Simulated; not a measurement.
# LuO, PBE: a self-consistent calculation at fixed positions

Program: an electronic-structure code (development build), plane waves with its own PAW datasets. The cell is a known structure type with other elements put in, at an estimated volume. It was generated, and needn't be a real material.

## Input

Lengths are in Å, energies in eV and positions fractional. Keys for the starting density, mixing and convergence are left out.

```yaml
crystal:
  lattice:
    - [0.0, 2.391666, 2.391666]
    - [2.391666, 0.0, 2.391666]
    - [2.391666, 2.391666, 0.0]
  atoms:
    - { symbol: Lu, position: [0.0, 0.0, 0.0] }
    - { symbol: O, position: [0.5, 0.5, 0.5] }
kpoints:
  mp_grid: { grid: [6, 6, 6], shift: [0.0, 0.0, 0.0] }
magnetization:
  spin_polarized: false
scf:
  occupations: { method: gaussian, width: 0.0208 }
  lower_state_search: "off"
hamiltonian:
  pseudopotentials: { kind: paw }
  xc: pbe
basis:
  ecutwfc: 420
```

## Result

- Free energy: -15302.5967 eV per cell, -7651.2983 eV per atom (its zero depends on the PAW datasets)
- Energy extrapolated to zero smearing: -15302.5962 eV per cell
- Valence electrons: 31
- k-points at the start of the run: 16
- Spin: not polarised

Electrons near each atom are the smooth valence density's integral over a sphere (radii in Å: Lu 1.40, O 0.95). The spheres may overlap, only waves up to 11 Å⁻¹ are summed, and the values aren't ionic charges.

| Atom | Electrons |
|---|---|
| Lu 1 | 23.08 |
| O 2 | 5.66 |

Long-wave Fourier components of the smooth valence density, as the integral over the cell of the density times exp(-iG·r), in electrons:

| h k l | d, Å | Re | Im |
|---|---|---|---|
| 1 1 1 | 2.762 | 12.2 | 0.00 |
| 0 0 1 | 2.762 | 12.2 | 0.00 |
| 0 1 0 | 2.762 | 12.2 | 0.00 |
| 1 0 0 | 2.762 | 12.2 | 0.00 |
| 0 1 1 | 2.392 | 18.5 | 0.00 |
| 1 0 1 | 2.392 | 18.5 | 0.00 |
| 1 1 0 | 2.392 | 18.5 | 0.00 |
| 1 2 1 | 1.691 | 12.6 | 0.00 |
| 2 1 1 | 1.691 | 12.6 | 0.00 |
| 0 1 -1 | 1.691 | 12.6 | 0.00 |
| 1 0 -1 | 1.691 | 12.6 | 0.00 |
| 1 1 2 | 1.691 | 12.6 | 0.00 |
| 1 -1 0 | 1.691 | 12.6 | 0.00 |
| 1 2 2 | 1.442 | 6.37 | 0.00 |

This state isn't known to be the ground state.
